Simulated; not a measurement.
# Si7BSe8Zr8, r2SCAN: a self-consistent calculation at fixed positions

Program: an electronic-structure code (development build), plane waves with its own PAW datasets. The cell is a crystal's, with a point defect. It was generated, and needn't be a real material.

## Input

Lengths are in Å, energies in eV and positions fractional. Keys for the starting density, mixing and convergence are left out.

```yaml
crystal:
  lattice:
    - [7.297676, 3.933257, -0.110075]
    - [0.258345, 7.349824, 0.011166]
    - [3.45085, 0.142051, 8.359867]
  atoms:
    - { symbol: Si, position: [0.009358, 0.997119, 0.999629] }
    - { symbol: Si, position: [0.994166, 0.513672, 0.004115] }
    - { symbol: Si, position: [0.532084, 0.217733, 0.995524] }
    - { symbol: B, position: [0.493001, 0.750016, 0.009802] }
    - { symbol: Si, position: [0.273772, 0.116686, 0.991077] }
    - { symbol: Si, position: [0.258587, 0.611813, 0.994929] }
    - { symbol: Si, position: [0.740241, 0.390748, 0.995359] }
    - { symbol: Si, position: [0.752255, 0.889522, 0.999062] }
    - { symbol: Se, position: [0.429244, 0.299301, 0.617516] }
    - { symbol: Se, position: [0.432936, 0.766738, 0.619261] }
    - { symbol: Se, position: [0.967538, 6.8e-05, 0.61558] }
    - { symbol: Se, position: [0.965107, 0.492726, 0.601284] }
    - { symbol: Se, position: [0.332997, 0.065836, 0.370967] }
    - { symbol: Se, position: [0.316559, 0.590176, 0.380465] }
    - { symbol: Se, position: [0.815719, 0.346858, 0.367698] }
    - { symbol: Se, position: [0.80907, 0.848377, 0.386069] }
    - { symbol: Zr, position: [0.098178, 0.444901, 0.268187] }
    - { symbol: Zr, position: [0.137495, 0.937837, 0.264531] }
    - { symbol: Zr, position: [0.636888, 0.193188, 0.258478] }
    - { symbol: Zr, position: [0.635437, 0.697145, 0.253837] }
    - { symbol: Zr, position: [0.122935, 0.191561, 0.740368] }
    - { symbol: Zr, position: [0.11244, 0.717668, 0.755115] }
    - { symbol: Zr, position: [0.611298, 0.457306, 0.76382] }
    - { symbol: Zr, position: [0.621244, 0.935019, 0.76192] }
kpoints:
  mp_grid: { grid: [3, 3, 2], shift: [0.5, 0.0, 0.5] }
magnetization:
  spin_polarized: false
scf:
  occupations: { method: fermi_dirac }
  lower_state_search: "off"
hamiltonian:
  pseudopotentials: { kind: paw }
  xc: r2scan
basis:
  ecutwfc: 500
```

## Result

- Free energy: -82038.1700 eV per cell, -3418.2571 eV per atom (its zero depends on the PAW datasets)
- Energy extrapolated to zero smearing: -82038.0803 eV per cell
- Valence electrons: 255
- k-points at the start of the run: 9
- Spin: not polarised

Electrons near each atom are the smooth valence density's integral over a sphere (radii in Å: Si 1.40, B 1.15, Se 1.40, Zr 1.40). The spheres may overlap, only waves up to 11 Å⁻¹ are summed, and the values aren't ionic charges.

| Atom | Electrons |
|---|---|
| Si 1 | 3.52 |
| Si 2 | 3.52 |
| Si 3 | 3.72 |
| B 4 | 2.46 |
| Si 5 | 3.44 |
| Si 6 | 3.46 |
| Si 7 | 3.50 |
| Si 8 | 3.77 |
| Se 9 | 15.13 |
| Se 10 | 15.25 |
| Se 11 | 15.33 |
| Se 12 | 15.27 |
| Se 13 | 15.31 |
| Se 14 | 15.23 |
| Se 15 | 15.32 |
| Se 16 | 15.27 |
| Zr 17 | 10.02 |
| Zr 18 | 10.01 |
| Zr 19 | 10.06 |
| Zr 20 | 10.12 |
| Zr 21 | 10.05 |
| Zr 22 | 10.24 |
| Zr 23 | 10.06 |
| Zr 24 | 10.01 |

Long-wave Fourier components of the smooth valence density, as the integral over the cell of the density times exp(-iG·r), in electrons:

| h k l | d, Å | Re | Im |
|---|---|---|---|
| 0 0 1 | 8.414 | -63.6 | -2.52 |
| 1 0 0 | 6.660 | 1.21 | -3.09 |
| 1 1 0 | 6.608 | 2.54 | -3.12 |
| 1 0 1 | 6.508 | 3.21 | 5.94 |
| 0 1 0 | 6.258 | -0.02 | 3.95 |
| 1 1 1 | 5.741 | -3.19 | 5.11 |
| 0 1 -1 | 5.481 | 3.12 | -0.69 |
| 1 1 -1 | 4.783 | 2.12 | -3.18 |
| 0 1 1 | 4.661 | 1.18 | -1.52 |
| 1 0 -1 | 4.484 | -9.85 | 5.19 |
| 1 0 2 | 4.347 | -5.02 | -4.27 |
| 0 0 2 | 4.207 | -38.7 | 7.48 |
| 2 1 1 | 4.091 | 2.34 | 5.86 |
| 2 1 0 | 3.912 | -3.59 | -4.36 |

This state isn't known to be the ground state.
